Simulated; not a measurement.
# Te2Rb4Cl12Se, PBE: a self-consistent calculation at fixed positions

Program: an electronic-structure code (development build), plane waves with its own PAW datasets. The cell is a crystal's, with a point defect. It was generated, and needn't be a real material.

## Input

Lengths are in Å, energies in eV and positions fractional. Keys for the starting density, mixing and convergence are left out.

```yaml
crystal:
  lattice:
    - [-5.685754, 9.815064, 5.290894]
    - [5.108697, -0.094237, 4.902311]
    - [5.239481, 4.796905, -0.225021]
  atoms:
    - { symbol: Te, position: [0.025355, 0.028361, 0.98143] }
    - { symbol: Te, position: [0.492045, 0.494122, 0.016304] }
    - { symbol: Rb, position: [0.123843, 0.357404, 0.252913] }
    - { symbol: Rb, position: [0.624316, 0.873869, 0.223935] }
    - { symbol: Rb, position: [0.375823, 0.137519, 0.748174] }
    - { symbol: Rb, position: [0.868577, 0.633277, 0.751915] }
    - { symbol: Cl, position: [0.373319, 0.602584, 0.244783] }
    - { symbol: Cl, position: [0.878447, 0.134024, 0.232482] }
    - { symbol: Cl, position: [0.115475, 0.848158, 0.259422] }
    - { symbol: Cl, position: [0.614057, 0.401867, 0.227646] }
    - { symbol: Cl, position: [0.120987, 0.878019, 0.742003] }
    - { symbol: Cl, position: [0.620816, 0.375068, 0.754604] }
    - { symbol: Cl, position: [0.378997, 0.608779, 0.792284] }
    - { symbol: Cl, position: [0.891935, 0.138443, 0.759388] }
    - { symbol: Cl, position: [0.1231, 0.333571, 0.774385] }
    - { symbol: Cl, position: [0.625459, 0.882245, 0.745286] }
    - { symbol: Cl, position: [0.368641, 0.126143, 0.274674] }
    - { symbol: Cl, position: [0.889493, 0.644751, 0.231553] }
    - { symbol: Se, position: [0.264391, 0.744026, 0.519375] }
kpoints:
  mp_grid: { grid: [2, 3, 3], shift: [0.0, 0.5, 0.5] }
magnetization:
  spin_polarized: false
scf:
  occupations: { method: fermi_dirac }
  lower_state_search: "off"
hamiltonian:
  pseudopotentials: { kind: paw }
  xc: pbe
basis:
  ecutwfc: 420
```

## Result

- Free energy: -45467.2263 eV per cell, -2393.0119 eV per atom (its zero depends on the PAW datasets)
- Energy extrapolated to zero smearing: -45467.1760 eV per cell
- Valence electrons: 168
- k-points at the start of the run: 10
- Spin: not polarised

Electrons near each atom are the smooth valence density's integral over a sphere (radii in Å: Te 1.40, Rb 1.40, Cl 1.28, Se 1.40). The spheres may overlap, only waves up to 11 Å⁻¹ are summed, and the values aren't ionic charges.

| Atom | Electrons |
|---|---|
| Te 1 | 14.47 |
| Te 2 | 14.37 |
| Rb 3 | 7.44 |
| Rb 4 | 7.44 |
| Rb 5 | 7.44 |
| Rb 6 | 7.44 |
| Cl 7 | 6.26 |
| Cl 8 | 6.18 |
| Cl 9 | 6.33 |
| Cl 10 | 6.34 |
| Cl 11 | 6.21 |
| Cl 12 | 6.18 |
| Cl 13 | 6.45 |
| Cl 14 | 6.26 |
| Cl 15 | 6.52 |
| Cl 16 | 6.18 |
| Cl 17 | 6.26 |
| Cl 18 | 6.21 |
| Se 19 | 14.94 |

Long-wave Fourier components of the smooth valence density, as its integral over the cell times exp(-iG·r), in electrons:

| h k l | d, Å | Re | Im |
|---|---|---|---|
| 1 0 0 | 12.151 | -0.64 | -19.3 |
| 0 1 1 | 6.126 | -1.30 | -11.5 |
| 2 0 0 | 6.075 | 16.4 | -0.29 |
| 0 1 0 | 6.049 | -1.25 | 9.90 |
| 0 0 1 | 5.978 | 17.1 | 1.86 |
| 1 0 1 | 5.948 | 1.39 | 15.3 |
| 1 -1 0 | 5.798 | 18.6 | 2.08 |
| 1 1 1 | 5.654 | 16.1 | -0.70 |
| 1 -1 -1 | 5.303 | 35.4 | 3.21 |
| 1 1 0 | 5.100 | 34.5 | -3.55 |
| 1 0 -1 | 4.924 | -0.38 | 10.8 |
| 2 0 1 | 4.874 | 35.0 | -6.77 |
| 2 -1 0 | 4.677 | 1.71 | 9.23 |
| 2 1 1 | 4.496 | 4.74 | 7.42 |

This state isn't known to be the ground state.
